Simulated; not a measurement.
# Ba2Hg, PBE: a self-consistent calculation at fixed positions

Program: an electronic-structure code (development build), plane waves with its own PAW datasets. The cell is strained, with displaced atoms. It was generated, and needn't be a real material.

## Input

Lengths are in Å, energies in eV and positions fractional. Keys for the starting density, mixing and convergence are left out.

```yaml
crystal:
  lattice:
    - [-0.041177, 4.307452, 0.021168]
    - [4.23887, -0.041177, -0.036476]
    - [2.164808, 2.094859, -7.345759]
  atoms:
    - { symbol: Ba, position: [0.280452, 0.385292, 0.291182] }
    - { symbol: Ba, position: [0.666373, 0.72095, 0.687014] }
    - { symbol: Hg, position: [0.970862, 0.124662, 0.99691] }
kpoints:
  mp_grid: { grid: [4, 5, 3], shift: [0.0, 0.0, 0.0] }
magnetization:
  spin_polarized: false
scf:
  occupations: { method: fermi_dirac, width: 0.0832 }
  lower_state_search: "off"
hamiltonian:
  pseudopotentials: { kind: paw }
  xc: pbe
basis:
  ecutwfc: 420
```

## Result

- Free energy: -25713.3231 eV per cell, -8571.1077 eV per atom (its zero depends on the PAW datasets)
- Energy extrapolated to zero smearing: -25713.2804 eV per cell
- Valence electrons: 40
- k-points at the start of the run: 31
- Spin: not polarised

Electrons near each atom are the smooth valence density's integral over a sphere (radii in Å: Ba 1.40, Hg 1.40). The spheres may overlap, only waves up to 11 Å⁻¹ are summed, and the values aren't ionic charges.

| Atom | Electrons |
|---|---|
| Ba 1 | 7.36 |
| Ba 2 | 7.35 |
| Hg 3 | 18.53 |

Long-wave Fourier components of the smooth valence density, as its integral over the cell times exp(-iG·r), in electrons:

| h k l | d, Å | Re | Im |
|---|---|---|---|
| 0 0 1 | 7.337 | 13.2 | 0.00 |
| 1 0 0 | 4.144 | 11.5 | 2.19 |
| 1 0 1 | 4.121 | 7.21 | 1.20 |
| 0 1 1 | 4.090 | 4.38 | -8.82 |
| 0 1 0 | 4.053 | 5.97 | -9.13 |
| 0 0 2 | 3.668 | 7.10 | -0.45 |
| 1 0 -1 | 3.248 | 20.8 | 2.92 |
| 0 1 2 | 3.231 | 16.6 | -10.4 |
| 1 0 2 | 3.217 | 19.0 | 4.82 |
| 0 1 -1 | 3.176 | 15.8 | -12.3 |
| 1 -1 0 | 3.050 | 13.3 | 13.8 |
| 1 1 1 | 2.992 | 16.7 | -7.47 |
| 1 -1 -1 | 2.836 | 4.27 | 8.40 |
| 1 -1 1 | 2.797 | 5.58 | 9.19 |

This state isn't known to be the ground state.
